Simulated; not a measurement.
# C2H6, PBE: a self-consistent calculation at fixed positions

Program: an electronic-structure code (development build), plane waves with its own PAW datasets. The system is an isolated atom, molecule or cluster in a periodic box.

## Input

Lengths are in Å, energies in eV and positions fractional. Keys for the starting density, mixing and convergence are left out.

```yaml
crystal:
  lattice:
    - [12.357956, 0.0, 0.0]
    - [0.0, 12.823871, 0.0]
    - [0.0, 0.0, 12.245953]
  atoms:
    - { symbol: C, position: [0.513036595, 0.456128164, 0.480955475] }
    - { symbol: C, position: [0.476234276, 0.553048275, 0.541351324] }
    - { symbol: H, position: [0.471803601, 0.451194685, 0.40581981] }
    - { symbol: H, position: [0.597858228, 0.455457443, 0.477976011] }
    - { symbol: H, position: [0.489736531, 0.387531219, 0.534287867] }
    - { symbol: H, position: [0.53450923, 0.586696968, 0.59418019] }
    - { symbol: H, position: [0.453821147, 0.612468781, 0.480122536] }
    - { symbol: H, position: [0.402141772, 0.539384577, 0.588277678] }
kpoints:
  mp_grid: { grid: [1, 1, 1], shift: [0.0, 0.0, 0.0] }
magnetization:
  spin_polarized: false
scf:
  occupations: { method: fixed }
  lower_state_search: "off"
hamiltonian:
  pseudopotentials: { kind: paw }
  xc: pbe
basis:
  ecutwfc: 420
```

## Result

- Free energy: -598.5929 eV per cell, -74.8241 eV per atom (its zero depends on the PAW datasets)
- Valence electrons: 14
- k-points at the start of the run: 1
- Spin: not polarised

Electrons near each atom are the smooth valence density's integral over a sphere (radii in Å: C 1.06, H 0.66). The spheres may overlap, only waves up to 11 Å⁻¹ are summed, and the values aren't ionic charges.

| Atom | Electrons |
|---|---|
| C 1 | 4.69 |
| C 2 | 4.66 |
| H 3 | 0.92 |
| H 4 | 0.93 |
| H 5 | 0.83 |
| H 6 | 0.92 |
| H 7 | 0.87 |
| H 8 | 0.88 |

Long-wave Fourier components of the smooth valence density, as its integral over the cell times exp(-iG·r), in electrons:

| h k l | d, Å | Re | Im |
|---|---|---|---|
| 0 1 0 | 12.824 | -12.5 | 0.39 |
| 1 0 0 | 12.358 | -13.1 | -0.56 |
| 0 0 1 | 12.246 | -12.9 | 1.00 |
| 1 1 0 | 8.899 | 12.3 | 0.13 |
| 1 -1 0 | 8.899 | 11.2 | 0.82 |
| 0 1 1 | 8.857 | 10.7 | -1.14 |
| 0 1 -1 | 8.857 | 12.4 | 0.56 |
| 1 0 1 | 8.698 | 12.5 | -0.43 |
| 1 0 -1 | 8.698 | 11.8 | 1.36 |
| 1 1 1 | 7.199 | -10.9 | 0.67 |
| 1 1 -1 | 7.199 | -11.8 | -0.92 |
| 1 -1 1 | 7.199 | -11.4 | 0.10 |
| 1 -1 -1 | 7.199 | -9.22 | -1.36 |
| 0 2 0 | 6.412 | 8.83 | -0.57 |

This state isn't known to be the ground state.
